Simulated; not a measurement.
# As2Pd2S2, PBEsol +U: a self-consistent calculation at fixed positions

Program: an electronic-structure code (development build), plane waves with its own PAW datasets. The cell is a known structure type with other elements put in, at an estimated volume. It was generated, and needn't be a real material.

## Input

Lengths are in Å, energies in eV and positions fractional. Keys for the starting density, mixing and convergence are left out.

```yaml
crystal:
  lattice:
    - [2.91965032, 3.57051384, 0.0]
    - [2.91965032, -3.57051384, 0.0]
    - [0.0, 0.0, -5.80147952]
  atoms:
    - { symbol: As, position: [0.3753, 0.6247, 0.75] }
    - { symbol: As, position: [0.6247, 0.3753, 0.25] }
    - { symbol: Pd, position: [0.0, 0.0, 0.0], spin: 1.0 }
    - { symbol: Pd, position: [0.0, 0.0, 0.5], spin: 1.0 }
    - { symbol: S, position: [0.8, 0.2, 0.75] }
    - { symbol: S, position: [0.2, 0.8, 0.25] }
kpoints:
  mp_grid: { grid: [4, 4, 3], shift: [0.5, 0.5, 0.0] }
magnetization:
  spin_polarized: true
scf:
  occupations: { method: fermi_dirac }
  lower_state_search: "off"
hamiltonian:
  pseudopotentials: { kind: paw }
  xc: pbesol
  hubbard:
    projectors: all-electron-ortho-atomic
    sites: [{ species: Pd, l: d, u_eff: 1.87 }]
basis:
  ecutwfc: 420
```

## Result

- Free energy: -25204.4701 eV per cell, -4200.7450 eV per atom (its zero depends on the PAW datasets)
- Energy extrapolated to zero smearing: -25204.4326 eV per cell
- Valence electrons: 78
- k-points at the start of the run: 12
- Spin: collinear, with every site's spin moment under 0.01 μB

Electrons near each atom are the smooth valence density's integral over a sphere (radii in Å: As 1.40, Pd 1.40, S 1.32). The spheres may overlap, only waves up to 11 Å⁻¹ are summed, and the values aren't ionic charges.

| Atom | Electrons |
|---|---|
| As 1 | 13.45 |
| As 2 | 13.45 |
| Pd 3 | 17.90 |
| Pd 4 | 17.90 |
| S 5 | 5.93 |
| S 6 | 5.93 |

Long-wave Fourier components of the smooth valence density, as its integral over the cell times exp(-iG·r), in electrons:

| h k l | d, Å | Re | Im |
|---|---|---|---|
| 0 1 0 | 4.520 | 14.6 | 0.00 |
| 1 0 0 | 4.520 | 14.6 | 0.00 |
| 1 -1 0 | 3.571 | 21.0 | 0.00 |
| 0 1 1 | 3.566 | -9.20 | 0.00 |
| 0 1 -1 | 3.566 | 9.20 | 0.00 |
| 1 0 1 | 3.566 | 9.20 | 0.00 |
| 1 0 -1 | 3.566 | -9.20 | 0.00 |
| 1 -1 1 | 3.041 | -23.0 | 0.00 |
| 1 -1 -1 | 3.041 | 23.0 | 0.00 |
| 1 1 0 | 2.920 | 47.1 | 0.00 |
| 0 0 2 | 2.901 | -1.48 | 0.00 |
| 0 1 2 | 2.441 | 30.2 | 0.00 |
| 0 1 -2 | 2.441 | 30.2 | 0.00 |
| 1 0 2 | 2.441 | 30.2 | 0.00 |

This state isn't known to be the ground state.
